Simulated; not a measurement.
# Cu4La4Mg2, PBE: a self-consistent calculation at fixed positions

Program: an electronic-structure code (development build), plane waves with its own PAW datasets. The cell is strained, with displaced atoms. It was generated, and needn't be a real material.

## Input

Lengths are in Å, energies in eV and positions fractional. Keys for the starting density, mixing and convergence are left out.

```yaml
crystal:
  lattice:
    - [7.800275, 0.037603, 0.148175]
    - [0.037603, 7.891979, -0.018858]
    - [0.074137, -0.009435, 3.930722]
  atoms:
    - { symbol: Cu, position: [0.390155, 0.876222, 0.031307] }
    - { symbol: Cu, position: [0.119511, 0.373868, 0.965672] }
    - { symbol: Cu, position: [0.611758, 0.112687, 0.987582] }
    - { symbol: Cu, position: [0.886655, 0.618837, 0.019038] }
    - { symbol: La, position: [0.191817, 0.661122, 0.533927] }
    - { symbol: La, position: [0.342569, 0.169893, 0.531287] }
    - { symbol: La, position: [0.820766, 0.328428, 0.475736] }
    - { symbol: La, position: [0.680181, 0.81091, 0.500769] }
    - { symbol: Mg, position: [0.006773, 0.982048, 0.0056] }
    - { symbol: Mg, position: [0.477412, 0.515057, 0.032667] }
kpoints:
  mp_grid: { grid: [3, 3, 5], shift: [0.0, 0.0, 0.5] }
magnetization:
  spin_polarized: false
scf:
  occupations: { method: fermi_dirac }
  lower_state_search: "off"
hamiltonian:
  pseudopotentials: { kind: paw }
  xc: pbe
basis:
  ecutwfc: 420
```

## Result

- Free energy: -55350.3994 eV per cell, -5535.0399 eV per atom (its zero depends on the PAW datasets)
- Energy extrapolated to zero smearing: -55350.2586 eV per cell
- Valence electrons: 140
- k-points at the start of the run: 23
- Spin: not polarised

Electrons near each atom are the smooth valence density's integral over a sphere (radii in Å: Cu 1.40, La 1.40, Mg 1.40). The spheres may overlap, only waves up to 11 Å⁻¹ are summed, and the values aren't ionic charges.

| Atom | Electrons |
|---|---|
| Cu 1 | 18.53 |
| Cu 2 | 18.49 |
| Cu 3 | 18.51 |
| Cu 4 | 18.51 |
| La 5 | 8.27 |
| La 6 | 8.25 |
| La 7 | 8.23 |
| La 8 | 8.25 |
| Mg 9 | 8.87 |
| Mg 10 | 8.95 |

Long-wave Fourier components of the smooth valence density, as its integral over the cell times exp(-iG·r), in electrons:

| h k l | d, Å | Re | Im |
|---|---|---|---|
| 0 1 0 | 7.892 | -0.74 | 2.46 |
| 1 0 0 | 7.796 | -2.51 | -1.73 |
| 1 1 0 | 5.573 | -28.2 | 0.90 |
| 1 -1 0 | 5.519 | -26.5 | 2.16 |
| 0 2 0 | 3.946 | 6.16 | -0.78 |
| 0 0 1 | 3.929 | 56.4 | -0.73 |
| 2 0 0 | 3.898 | 10.8 | 2.83 |
| 1 0 1 | 3.563 | 3.49 | 1.55 |
| 1 2 0 | 3.534 | 25.4 | 3.02 |
| 0 1 -1 | 3.524 | -4.54 | 2.37 |
| 0 1 1 | 3.510 | 7.50 | 1.04 |
| 2 1 0 | 3.508 | -25.1 | -2.14 |
| 1 -2 0 | 3.507 | -25.9 | -4.07 |
| 2 -1 0 | 3.481 | 31.6 | -4.28 |

This state isn't known to be the ground state.
